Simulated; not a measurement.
# NaZn4As3, PBE: a self-consistent calculation at fixed positions

Program: an electronic-structure code (development build), plane waves with its own PAW datasets. The cell is strained, with displaced atoms. It was generated, and needn't be a real material.

## Input

Lengths are in Å, energies in eV and positions fractional. Keys for the starting density, mixing and convergence are left out.

```yaml
crystal:
  lattice:
    - [2.07487, 3.541015, -0.024763]
    - [-2.043994, 3.523188, -0.049186]
    - [0.05387, -2.466897, 11.144409]
  atoms:
    - { symbol: Na, position: [0.539643, 0.494933, 0.506931] }
    - { symbol: Zn, position: [0.064618, 0.114961, 0.279213] }
    - { symbol: Zn, position: [0.917987, 0.8635, 0.702092] }
    - { symbol: Zn, position: [0.264237, 0.27733, 0.914514] }
    - { symbol: Zn, position: [0.670626, 0.767303, 0.101894] }
    - { symbol: As, position: [0.288856, 0.201369, 0.678783] }
    - { symbol: As, position: [0.726574, 0.796976, 0.330629] }
    - { symbol: As, position: [0.015191, 0.006987, 0.010216] }
kpoints:
  mp_grid: { grid: [5, 5, 2], shift: [0.0, 0.5, 0.0] }
magnetization:
  spin_polarized: false
scf:
  occupations: { method: fermi_dirac, width: 0.0291 }
  lower_state_search: "off"
hamiltonian:
  pseudopotentials: { kind: paw }
  xc: pbe
basis:
  ecutwfc: 420
```

## Result

- Free energy: -29332.4371 eV per cell, -3666.5546 eV per atom (its zero depends on the PAW datasets)
- Energy extrapolated to zero smearing: -29332.4359 eV per cell
- Valence electrons: 102
- k-points at the start of the run: 26
- Spin: not polarised

Electrons near each atom are the smooth valence density's integral over a sphere (radii in Å: Na 1.40, Zn 1.40, As 1.40). The spheres may overlap, only waves up to 11 Å⁻¹ are summed, and the values aren't ionic charges.

| Atom | Electrons |
|---|---|
| Na 1 | 8.28 |
| Zn 2 | 11.35 |
| Zn 3 | 11.46 |
| Zn 4 | 11.18 |
| Zn 5 | 11.25 |
| As 6 | 14.31 |
| As 7 | 14.24 |
| As 8 | 14.22 |

Long-wave Fourier components of the smooth valence density, as its integral over the cell times exp(-iG·r), in electrons:

| h k l | d, Å | Re | Im |
|---|---|---|---|
| 0 0 1 | 11.117 | 6.16 | -1.49 |
| 0 0 2 | 5.559 | -4.85 | -4.48 |
| 0 0 3 | 3.706 | 35.3 | -0.50 |
| 1 0 0 | 3.551 | 11.1 | 0.68 |
| 1 1 -1 | 3.519 | 16.6 | -0.05 |
| 0 1 0 | 3.517 | 22.8 | 0.26 |
| 1 0 -1 | 3.493 | -9.03 | -5.03 |
| 0 1 -1 | 3.481 | -4.80 | 1.03 |
| 1 1 0 | 3.441 | -15.5 | -2.53 |
| 1 0 1 | 3.283 | 31.3 | -5.81 |
| 1 1 -2 | 3.276 | 17.7 | -1.06 |
| 0 1 1 | 3.238 | 26.6 | -5.23 |
| 0 1 -2 | 3.157 | -16.3 | 2.32 |
| 1 0 -2 | 3.149 | -10.8 | -2.50 |

This state isn't known to be the ground state.
